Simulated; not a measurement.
# NZr, PBE: a self-consistent calculation at fixed positions

Program: an electronic-structure code (development build), plane waves with its own PAW datasets. The cell is a known structure type with other elements put in, at an estimated volume. It was generated, and needn't be a real material.

## Input

Lengths are in Å, energies in eV and positions fractional. Keys for the starting density, mixing and convergence are left out.

```yaml
crystal:
  lattice:
    - [0.0, 2.161091, 2.161091]
    - [2.161091, 0.0, 2.161091]
    - [2.161091, 2.161091, 0.0]
  atoms:
    - { symbol: "N", position: [0.5, 0.5, 0.5] }
    - { symbol: Zr, position: [0.0, 0.0, 0.0] }
kpoints:
  mp_grid: { grid: [7, 7, 7], shift: [0.0, 0.0, 0.0] }
magnetization:
  spin_polarized: false
scf:
  occupations: { method: fermi_dirac }
  lower_state_search: "off"
hamiltonian:
  pseudopotentials: { kind: paw }
  xc: pbe
basis:
  ecutwfc: 420
```

## Result

- Free energy: -4570.5680 eV per cell, -2285.2840 eV per atom (its zero depends on the PAW datasets)
- Energy extrapolated to zero smearing: -4570.5573 eV per cell
- Valence electrons: 17
- k-points at the start of the run: 20
- Spin: not polarised

Electrons near each atom are the smooth valence density's integral over a sphere (radii in Å: N 1.02, Zr 1.40). The spheres may overlap, only waves up to 11 Å⁻¹ are summed, and the values aren't ionic charges.

| Atom | Electrons |
|---|---|
| N 1 | 5.24 |
| Zr 2 | 10.93 |

Long-wave Fourier components of the smooth valence density, as its integral over the cell times exp(-iG·r), in electrons:

| h k l | d, Å | Re | Im |
|---|---|---|---|
| 0 1 0 | 2.495 | 1.79 | 0.00 |
| 1 0 0 | 2.495 | 1.79 | 0.00 |
| 1 1 1 | 2.495 | 1.79 | 0.00 |
| 0 0 1 | 2.495 | 1.79 | 0.00 |
| 0 1 1 | 2.161 | 6.13 | 0.00 |
| 1 0 1 | 2.161 | 6.13 | 0.00 |
| 1 1 0 | 2.161 | 6.13 | 0.00 |
| 0 1 -1 | 1.528 | 2.63 | 0.00 |
| 1 0 -1 | 1.528 | 2.63 | 0.00 |
| 1 1 2 | 1.528 | 2.63 | 0.00 |
| 1 2 1 | 1.528 | 2.63 | 0.00 |
| 1 -1 0 | 1.528 | 2.63 | 0.00 |
| 2 1 1 | 1.528 | 2.63 | 0.00 |
| 0 2 1 | 1.303 | 0.07 | 0.00 |

This state isn't known to be the ground state.
